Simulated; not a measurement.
# Ru3Nb3, r2SCAN: a self-consistent calculation at fixed positions

Program: an electronic-structure code (development build), plane waves with its own PAW datasets. The cell is a slab in vacuum. It was generated, and needn't be a real material.

## Input

Lengths are in Å, energies in eV and positions fractional. Keys for the starting density, mixing and convergence are left out.

```yaml
crystal:
  lattice:
    - [4.50163, 0.0, 0.0]
    - [-0.01819, 3.129375, 0.0]
    - [0.0, 0.0, 21.54992425]
  atoms:
    - { symbol: Ru, position: [0.222887, 0.49548, 0.39443294] }
    - { symbol: Ru, position: [0.735959, 0.518433, 0.49826395] }
    - { symbol: Ru, position: [0.2218, 0.507504, 0.60556706] }
    - { symbol: Nb, position: [0.745015, 0.998256, 0.39651218] }
    - { symbol: Nb, position: [0.204313, 0.016198, 0.49480778] }
    - { symbol: Nb, position: [0.73116, 0.026261, 0.59786023] }
kpoints:
  mp_grid: { grid: [4, 6, 1], shift: [0.5, 0.0, 0.0] }
magnetization:
  spin_polarized: false
scf:
  occupations: { method: fermi_dirac }
  lower_state_search: "off"
hamiltonian:
  pseudopotentials: { kind: paw }
  xc: r2scan
efield:
  axis: 3
  dipole_correction: true
  amplitude: 0.217
basis:
  ecutwfc: 500
```

## Result

- Free energy: -31360.0542 eV per cell, -5226.6757 eV per atom (its zero depends on the PAW datasets)
- Energy extrapolated to zero smearing: -31359.9567 eV per cell
- Valence electrons: 87
- k-points at the start of the run: 12
- Spin: not polarised

Electrons near each atom are the smooth valence density's integral over a sphere (radii in Å: Ru 1.40, Nb 1.40). The spheres may overlap, only waves up to 11 Å⁻¹ are summed, and the values aren't ionic charges.

| Atom | Electrons |
|---|---|
| Ru 1 | 15.21 |
| Ru 2 | 15.44 |
| Ru 3 | 15.08 |
| Nb 4 | 11.31 |
| Nb 5 | 11.45 |
| Nb 6 | 11.30 |

Long-wave Fourier components of the smooth valence density, as its integral over the cell times exp(-iG·r), in electrons:

| h k l | d, Å | Re | Im |
|---|---|---|---|
| 0 0 1 | 21.550 | -74.2 | -0.98 |
| 0 0 2 | 10.775 | 42.3 | 1.41 |
| 0 0 3 | 7.183 | -6.81 | -1.19 |
| 0 0 4 | 5.388 | -16.9 | 0.72 |
| 1 0 0 | 4.502 | 4.60 | -2.72 |
| 1 0 1 | 4.406 | -3.75 | 0.53 |
| 1 0 -1 | 4.406 | -4.01 | 1.50 |
| 0 0 5 | 4.310 | 21.4 | -0.53 |
| 1 0 2 | 4.154 | 2.16 | 3.95 |
| 1 0 -2 | 4.154 | 2.03 | 2.35 |
| 1 0 3 | 3.814 | -0.75 | -8.34 |
| 1 0 -3 | 3.814 | 0.52 | -6.62 |
| 0 0 6 | 3.592 | -8.98 | 0.94 |
| 1 0 4 | 3.454 | 0.18 | 10.3 |

This state isn't known to be the ground state.
